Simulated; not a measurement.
# V2F6K2, PBE +U: a self-consistent calculation at fixed positions

Program: an electronic-structure code (development build), plane waves with its own PAW datasets. The cell is a known structure type with other elements put in, at an estimated volume. It was generated, and needn't be a real material.

## Input

Lengths are in Å, energies in eV and positions fractional. Keys for the starting density, mixing and convergence are left out.

```yaml
crystal:
  lattice:
    - [0.0, 4.21132927, 4.21132927]
    - [4.21132927, 0.0, 4.21132927]
    - [4.21132927, 4.21132927, 0.0]
  atoms:
    - { symbol: V, position: [0.0, 0.0, 0.0], spin: 3.0 }
    - { symbol: V, position: [0.5, 0.5, 0.5], spin: -3.0 }
    - { symbol: F, position: [0.75, 0.25, 0.25] }
    - { symbol: F, position: [0.25, 0.75, 0.75] }
    - { symbol: F, position: [0.25, 0.75, 0.25] }
    - { symbol: F, position: [0.75, 0.25, 0.75] }
    - { symbol: F, position: [0.25, 0.25, 0.75] }
    - { symbol: F, position: [0.75, 0.75, 0.25] }
    - { symbol: K, position: [0.25, 0.25, 0.25] }
    - { symbol: K, position: [0.75, 0.75, 0.75] }
kpoints:
  mp_grid: { grid: [4, 4, 4], shift: [0.0, 0.0, 0.0] }
magnetization:
  spin_polarized: true
scf:
  occupations: { method: fermi_dirac, width: 0.0108 }
hamiltonian:
  pseudopotentials: { kind: paw }
  xc: pbe
  hubbard:
    projectors: all-electron-ortho-atomic
    sites: [{ species: V, l: d, u_eff: 5.35 }]
basis:
  ecutwfc: 420
```

## Result

- Free energy: -13757.7232 eV per cell, -1375.7723 eV per atom (its zero depends on the PAW datasets)
- Energy extrapolated to zero smearing: -13757.7232 eV per cell
- Valence electrons: 86
- k-points at the start of the run: 8
- Spin: collinear
- Total spin moment of the cell: about 0.0 μB

Electrons near each atom are the smooth valence density's integral over a sphere (radii in Å: V 1.40, F 0.96, K 1.40). The spheres may overlap, only waves up to 11 Å⁻¹ are summed, and the values aren't ionic charges. The spin moments are the program's own, from other spheres that don't overlap.

| Atom | Electrons | Spin moment, μB |
|---|---|---|
| V 1 | 12.11 | 2.29 |
| V 2 | 12.11 | -2.29 |
| F 3 | 6.74 | 0.00 |
| F 4 | 6.74 | 0.00 |
| F 5 | 6.74 | 0.00 |
| F 6 | 6.74 | 0.00 |
| F 7 | 6.74 | 0.00 |
| F 8 | 6.74 | 0.00 |
| K 9 | 7.81 | 0.00 |
| K 10 | 7.81 | 0.00 |

Long-wave Fourier components of the smooth valence density, as its integral over the cell times exp(-iG·r), in electrons:

| h k l | d, Å | Re | Im |
|---|---|---|---|
| 0 1 1 | 4.211 | 19.7 | 0.00 |
| 1 0 1 | 4.211 | 19.7 | 0.00 |
| 1 1 0 | 4.211 | 19.7 | 0.00 |
| 0 1 -1 | 2.978 | 15.6 | 0.00 |
| 1 0 -1 | 2.978 | 15.6 | 0.00 |
| 1 1 2 | 2.978 | 15.6 | 0.00 |
| 1 2 1 | 2.978 | 15.6 | 0.00 |
| 1 -1 0 | 2.978 | 15.6 | 0.00 |
| 2 1 1 | 2.978 | 15.6 | 0.00 |
| 0 0 2 | 2.431 | -22.6 | 0.00 |
| 0 2 0 | 2.431 | -22.6 | 0.00 |
| 2 0 0 | 2.431 | -22.6 | 0.00 |
| 2 2 2 | 2.431 | -22.6 | 0.00 |
| 0 2 2 | 2.106 | 44.2 | 0.00 |

This state isn't known to be the ground state.
